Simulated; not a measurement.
# CoS4Mo2, r2SCAN with spin-orbit coupling: a self-consistent calculation at fixed positions

Program: an electronic-structure code (development build), plane waves with its own PAW datasets. The cell matches entry 2106827 of the Crystallography Open Database, at 1.041 times its volume per atom.

## Input

Lengths are in Å, energies in eV and positions fractional. Keys for the starting density, mixing and convergence are left out.

```yaml
crystal:
  lattice:
    - [0.0, 3.320994, 0.0]
    - [3.744281, -1.660497, 5.231422]
    - [2.889093, 0.0, -5.231422]
  atoms:
    - { symbol: Co, position: [0.0, 0.0, 0.0] }
    - { symbol: S, position: [0.3622, 0.7244, 0.0228] }
    - { symbol: S, position: [0.6378, 0.2756, 0.9772] }
    - { symbol: S, position: [0.1045, 0.209, 0.4411] }
    - { symbol: S, position: [0.8955, 0.791, 0.5589] }
    - { symbol: Mo, position: [0.2569, 0.5138, 0.3095] }
    - { symbol: Mo, position: [0.7431, 0.4862, 0.6905] }
kpoints:
  mp_grid: { grid: [6, 3, 4], shift: [0.5, 0.0, 0.5] }
magnetization:
  noncollinear: true
  spin_orbit: true
scf:
  occupations: { method: fermi_dirac }
hamiltonian:
  pseudopotentials: { kind: paw_fr }
  xc: r2scan
basis:
  ecutwfc: 500
```

## Result

- Free energy: -18680.5370 eV per cell, -2668.6481 eV per atom (its zero depends on the PAW datasets)
- Energy extrapolated to zero smearing: -18680.4693 eV per cell
- Valence electrons: 69
- k-points at the start of the run: 36
- Spin: spinor wavefunctions, with every site's spin moment under 0.01 μB

Electrons near each atom are the smooth valence density's integral over a sphere (radii in Å: Co 1.39, S 1.32, Mo 1.40). The spheres may overlap, only waves up to 11 Å⁻¹ are summed, and the values aren't ionic charges.

| Atom | Electrons |
|---|---|
| Co 1 | 16.58 |
| S 2 | 5.46 |
| S 3 | 5.46 |
| S 4 | 5.56 |
| S 5 | 5.56 |
| Mo 6 | 12.75 |
| Mo 7 | 12.75 |

Long-wave Fourier components of the smooth valence density, as its integral over the cell times exp(-iG·r), in electrons:

| h k l | d, Å | Re | Im |
|---|---|---|---|
| 0 1 0 | 5.807 | -6.83 | 0.00 |
| 0 0 1 | 5.394 | 7.44 | 0.00 |
| 0 1 -1 | 5.231 | 19.9 | 0.00 |
| 0 1 1 | 3.306 | 17.1 | 0.00 |
| 0 2 -1 | 3.194 | 10.1 | 0.00 |
| 1 0 0 | 3.193 | 13.1 | 0.00 |
| 1 -1 0 | 3.193 | 13.1 | 0.00 |
| 0 1 -2 | 2.986 | 19.8 | 0.00 |
| 0 2 0 | 2.903 | 18.0 | 0.00 |
| 1 0 -1 | 2.902 | 21.2 | 0.00 |
| 1 -1 1 | 2.902 | 21.2 | 0.00 |
| 0 0 2 | 2.697 | 9.22 | 0.00 |
| 0 2 -2 | 2.616 | -6.28 | 0.00 |
| 1 0 1 | 2.615 | -7.04 | 0.00 |

A later search on this cell and these settings reached a lower state, so the state above isn't the ground state.
